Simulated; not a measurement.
# Se2Tm2, PBE: a self-consistent calculation at fixed positions

Program: an electronic-structure code (development build), plane waves with its own PAW datasets. The cell is strained, with displaced atoms. It was generated, and needn't be a real material.

## Input

Lengths are in Å, energies in eV and positions fractional. Keys for the starting density, mixing and convergence are left out.

```yaml
crystal:
  lattice:
    - [-2.959916, 5.890717, 2.909327]
    - [2.937388, 0.002759, 2.881283]
    - [2.954762, 2.950089, -0.014615]
  atoms:
    - { symbol: Se, position: [0.993211, 0.995228, 0.014655] }
    - { symbol: Se, position: [0.501777, 0.500884, 0.008771] }
    - { symbol: Tm, position: [0.249707, 0.744145, 0.517219] }
    - { symbol: Tm, position: [0.762809, 0.268467, 0.489461] }
kpoints:
  mp_grid: { grid: [3, 5, 5], shift: [0.0, 0.0, 0.5] }
magnetization:
  spin_polarized: false
scf:
  occupations: { method: fermi_dirac }
  lower_state_search: "off"
hamiltonian:
  pseudopotentials: { kind: paw }
  xc: pbe
basis:
  ecutwfc: 420
```

## Result

- Free energy: -36768.8533 eV per cell, -9192.2133 eV per atom (its zero depends on the PAW datasets)
- Energy extrapolated to zero smearing: -36768.4965 eV per cell
- Valence electrons: 78
- k-points at the start of the run: 38
- Spin: not polarised

Electrons near each atom are the smooth valence density's integral over a sphere (radii in Å: Se 1.40, Tm 1.40). The spheres may overlap, only waves up to 11 Å⁻¹ are summed, and the values aren't ionic charges.

| Atom | Electrons |
|---|---|
| Se 1 | 15.21 |
| Se 2 | 15.16 |
| Tm 3 | 20.88 |
| Tm 4 | 20.91 |

Long-wave Fourier components of the smooth valence density, as the integral over the cell of the density times exp(-iG·r), in electrons:

| h k l | d, Å | Re | Im |
|---|---|---|---|
| 1 0 0 | 6.786 | 1.70 | 0.73 |
| 1 0 1 | 3.554 | 1.60 | 0.10 |
| 0 1 1 | 3.545 | -0.38 | 0.01 |
| 0 1 0 | 3.494 | -2.63 | 0.53 |
| 0 0 1 | 3.398 | -10.1 | -1.04 |
| 2 0 0 | 3.393 | -9.99 | 3.40 |
| 1 1 1 | 3.376 | -10.0 | 2.29 |
| 1 -1 0 | 3.371 | -10.1 | 0.07 |
| 1 -1 -1 | 2.952 | 52.9 | 2.34 |
| 2 0 1 | 2.947 | 52.8 | -4.02 |
| 1 1 0 | 2.896 | 52.0 | -1.83 |
| 1 0 -1 | 2.697 | -3.90 | 0.99 |
| 2 -1 0 | 2.697 | -0.18 | 0.74 |
| 2 1 1 | 2.678 | -2.06 | 1.37 |

This state isn't known to be the ground state. Spin polarisation was switched off, and a magnetic state may lie much lower.
